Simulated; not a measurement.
# YbSe, PBE +U with spin-orbit coupling: a self-consistent calculation at fixed positions

Program: an electronic-structure code (development build), plane waves with its own PAW datasets. The cell is strained, with displaced atoms. It was generated, and needn't be a real material.

## Input

Lengths are in Å, energies in eV and positions fractional. Keys for the starting density, mixing and convergence are left out.

```yaml
crystal:
  lattice:
    - [0.072146, 2.732242, 2.808173]
    - [3.011777, -0.032184, 2.912503]
    - [3.001599, 2.826394, -0.022007]
  atoms:
    - { symbol: Yb, position: [0.016875, 0.986836, 0.96228], spin: 1, spin_axis: [0.72803, 0.68553, -0.00534] }
    - { symbol: Se, position: [0.524895, 0.501993, 0.487871] }
kpoints:
  mp_grid: { grid: [6, 5, 5], shift: [0.0, 0.0, 0.0] }
magnetization:
  noncollinear: true
  spin_orbit: true
scf:
  occupations: { method: fermi_dirac }
hamiltonian:
  pseudopotentials: { kind: paw_fr }
  xc: pbe
  hubbard:
    projectors: all-electron-ortho-atomic
    sites: [{ species: Yb, l: f, u_eff: 4.31 }]
basis:
  ecutwfc: 420
```

## Result

- Free energy: -19283.5147 eV per cell, -9641.7573 eV per atom (its zero depends on the PAW datasets)
- Energy extrapolated to zero smearing: -19283.5056 eV per cell
- Valence electrons: 40
- k-points at the start of the run: 150
- Spin: spinor wavefunctions, with every site's spin moment under 0.01 μB

Electrons near each atom are the smooth valence density's integral over a sphere (radii in Å: Yb 1.40, Se 1.40). The spheres may overlap, only waves up to 11 Å⁻¹ are summed, and the values aren't ionic charges.

| Atom | Electrons |
|---|---|
| Yb 1 | 22.17 |
| Se 2 | 15.23 |

Eigenvalues of the Hubbard occupation matrices (spin and orbital together):

- Yb 1 4f: 0.98 0.98 0.99 0.99 0.99 0.99 0.99 0.99 1.00 1.00 1.00 1.00 1.00 1.00

Long-wave Fourier components of the smooth valence density, as its integral over the cell times exp(-iG·r), in electrons:

| h k l | d, Å | Re | Im |
|---|---|---|---|
| 0 1 0 | 3.378 | 5.78 | 1.61 |
| 0 0 1 | 3.365 | 5.38 | 3.25 |
| 1 1 1 | 3.323 | 5.46 | 4.81 |
| 1 0 0 | 3.216 | 5.80 | -0.04 |
| 0 1 1 | 2.969 | 26.5 | 5.86 |
| 1 1 0 | 2.868 | 26.6 | -2.17 |
| 1 0 1 | 2.793 | 26.0 | 1.22 |
| 1 2 1 | 2.093 | 20.1 | 2.82 |
| 1 1 2 | 2.058 | 19.1 | 5.24 |
| 0 1 -1 | 2.048 | 20.0 | -2.58 |
| 1 0 -1 | 2.034 | 19.2 | -5.93 |
| 1 -1 0 | 2.012 | 19.6 | -3.39 |
| 2 1 1 | 1.957 | 19.0 | -0.62 |
| 1 2 2 | 1.792 | 2.21 | 5.57 |

This state isn't known to be the ground state.
